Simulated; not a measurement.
# F4Ba4O4Pd2, a composed functional: a self-consistent calculation at fixed positions

Program: an electronic-structure code (development build), plane waves with its own PAW datasets. The cell is disordered. It was generated, and needn't be a real material.

## Input

Lengths are in Å, energies in eV and positions fractional. Keys for the starting density, mixing and convergence are left out.

```yaml
crystal:
  lattice:
    - [6.214673, -0.6567, 0.054125]
    - [0.275991, 6.675344, 0.133866]
    - [-0.424985, 0.521926, 6.416121]
  atoms:
    - { symbol: F, position: [0.226763, 0.083623, 0.74996] }
    - { symbol: F, position: [0.335468, 0.191177, 0.966569] }
    - { symbol: F, position: [0.709075, 0.936597, 0.389184] }
    - { symbol: F, position: [0.605809, 0.166832, 0.153787] }
    - { symbol: Ba, position: [0.286333, 0.915585, 0.296972] }
    - { symbol: Ba, position: [0.070557, 0.410627, 0.181939] }
    - { symbol: Ba, position: [0.652406, 0.070542, 0.756985] }
    - { symbol: Ba, position: [0.399995, 0.543745, 0.733251] }
    - { symbol: O, position: [0.023109, 0.340436, 0.601469] }
    - { symbol: O, position: [0.828896, 0.531351, 0.831552] }
    - { symbol: O, position: [0.72854, 0.376225, 0.427393] }
    - { symbol: O, position: [0.463166, 0.294118, 0.339437] }
    - { symbol: Pd, position: [0.047406, 0.808695, 0.871641] }
    - { symbol: Pd, position: [0.887265, 0.673197, 0.507813] }
kpoints:
  mp_grid: { grid: [3, 3, 3], shift: [0.5, 0.5, 0.5] }
magnetization:
  spin_polarized: false
scf:
  occupations: { method: fermi_dirac }
  lower_state_search: "off"
hamiltonian:
  pseudopotentials: { kind: paw }
  xc: { exchange: r2scan, correlation: pbe }
basis:
  ecutwfc: 500
```

## Result

- Free energy: -43334.6199 eV per cell, -3095.3300 eV per atom (its zero depends on the PAW datasets)
- Energy extrapolated to zero smearing: -43334.4623 eV per cell
- Valence electrons: 128
- k-points at the start of the run: 14
- Spin: not polarised

Electrons near each atom are the smooth valence density's integral over a sphere (radii in Å: F 0.96, Ba 1.40, O 0.95, Pd 1.40). The spheres may overlap, only waves up to 11 Å⁻¹ are summed, and the values aren't ionic charges.

| Atom | Electrons |
|---|---|
| F 1 | 6.72 |
| F 2 | 6.80 |
| F 3 | 6.71 |
| F 4 | 6.70 |
| Ba 5 | 7.37 |
| Ba 6 | 7.39 |
| Ba 7 | 7.34 |
| Ba 8 | 7.36 |
| O 9 | 5.44 |
| O 10 | 5.53 |
| O 11 | 5.40 |
| O 12 | 5.44 |
| Pd 13 | 17.25 |
| Pd 14 | 17.19 |

Long-wave Fourier components of the smooth valence density, as the integral over the cell of the density times exp(-iG·r), in electrons:

| h k l | d, Å | Re | Im |
|---|---|---|---|
| 0 1 0 | 6.639 | 1.32 | 1.92 |
| 0 0 1 | 6.409 | -9.21 | 12.9 |
| 1 0 0 | 6.226 | 15.4 | 3.97 |
| 0 1 1 | 4.845 | -1.32 | -7.69 |
| 1 -1 0 | 4.678 | -6.16 | -36.6 |
| 1 0 -1 | 4.605 | -8.76 | -35.0 |
| 1 1 0 | 4.416 | -18.4 | 19.0 |
| 0 1 -1 | 4.408 | 23.3 | -5.42 |
| 1 0 1 | 4.338 | 3.08 | -5.18 |
| 1 -1 -1 | 3.996 | -9.29 | -15.6 |
| 1 1 1 | 3.672 | 13.4 | 8.82 |
| 1 1 -1 | 3.602 | 6.69 | 1.95 |
| 1 -1 1 | 3.593 | 7.49 | 5.31 |
| 0 2 0 | 3.320 | -8.57 | 0.03 |

This state isn't known to be the ground state.
